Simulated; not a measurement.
# Tb4Co2Sn2S8, r2SCAN: a self-consistent calculation at fixed positions

Program: an electronic-structure code (development build), plane waves with its own PAW datasets. The cell is a known structure type with other elements put in, at an estimated volume. It was generated, and needn't be a real material.

## Input

Lengths are in Å, energies in eV and positions fractional. Keys for the starting density, mixing and convergence are left out.

```yaml
crystal:
  lattice:
    - [6.717077, 0.0, 0.0]
    - [0.0, 7.114391, 0.0]
    - [0.001758, 0.0, 8.408418]
  atoms:
    - { symbol: Tb, position: [0.296, 0.1626, 0.447] }
    - { symbol: Tb, position: [0.796, 0.8374, 0.947] }
    - { symbol: Tb, position: [0.308, 0.66, 0.207] }
    - { symbol: Tb, position: [0.808, 0.34, 0.707] }
    - { symbol: Co, position: [0.7995, 0.32729, 0.2065] }
    - { symbol: Co, position: [0.2995, 0.67271, 0.7065] }
    - { symbol: Sn, position: [0.29901, 0.17253, 0.95221] }
    - { symbol: Sn, position: [0.79901, 0.82747, 0.45221] }
    - { symbol: S, position: [0.4287, 0.3297, 0.1985] }
    - { symbol: S, position: [0.9287, 0.6703, 0.6985] }
    - { symbol: S, position: [0.9231, 0.183, 0.9564] }
    - { symbol: S, position: [0.4231, 0.817, 0.4564] }
    - { symbol: S, position: [0.4177, 0.837, 0.9502] }
    - { symbol: S, position: [0.9177, 0.163, 0.4502] }
    - { symbol: S, position: [0.424, 0.342, 0.7082] }
    - { symbol: S, position: [0.924, 0.658, 0.2082] }
kpoints:
  mp_grid: { grid: [3, 3, 2], shift: [0.0, 0.5, 0.0] }
magnetization:
  spin_polarized: false
scf:
  occupations: { method: fermi_dirac }
hamiltonian:
  pseudopotentials: { kind: paw }
  xc: r2scan
basis:
  ecutwfc: 500
```

## Result

- Free energy: -69405.5553 eV per cell, -4337.8472 eV per atom (its zero depends on the PAW datasets)
- Energy extrapolated to zero smearing: -69405.1079 eV per cell
- Valence electrons: 186
- k-points at the start of the run: 8
- Spin: not polarised

Electrons near each atom are the smooth valence density's integral over a sphere (radii in Å: Tb 1.40, Co 1.39, Sn 1.40, S 1.32). The spheres may overlap, only waves up to 11 Å⁻¹ are summed, and the values aren't ionic charges.

| Atom | Electrons |
|---|---|
| Tb 1 | 16.94 |
| Tb 2 | 16.94 |
| Tb 3 | 17.02 |
| Tb 4 | 17.02 |
| Co 5 | 16.24 |
| Co 6 | 16.24 |
| Sn 7 | 12.27 |
| Sn 8 | 12.27 |
| S 9 | 5.56 |
| S 10 | 5.56 |
| S 11 | 5.54 |
| S 12 | 5.54 |
| S 13 | 5.52 |
| S 14 | 5.52 |
| S 15 | 5.48 |
| S 16 | 5.48 |

Long-wave Fourier components of the smooth valence density, as its integral over the cell times exp(-iG·r), in electrons:

| h k l | d, Å | Re | Im |
|---|---|---|---|
| 0 1 0 | 7.114 | -4.94 | 0.00 |
| 0 1 1 | 5.431 | -3.67 | 4.73 |
| 0 1 -1 | 5.431 | 3.67 | 4.73 |
| 1 0 1 | 5.249 | -1.88 | 9.77 |
| 1 0 -1 | 5.248 | 4.16 | 5.10 |
| 1 1 0 | 4.884 | 6.73 | -4.17 |
| 1 -1 0 | 4.884 | -6.73 | 4.17 |
| 1 1 1 | 4.224 | 0.38 | 4.10 |
| 1 -1 1 | 4.224 | 0.38 | 4.10 |
| 1 1 -1 | 4.223 | 1.64 | 5.32 |
| 1 -1 -1 | 4.223 | 1.64 | 5.32 |
| 0 0 2 | 4.204 | -9.87 | -0.49 |
| 0 1 2 | 3.619 | 52.5 | 34.9 |
| 0 1 -2 | 3.619 | 52.5 | -34.9 |

This state isn't known to be the ground state.
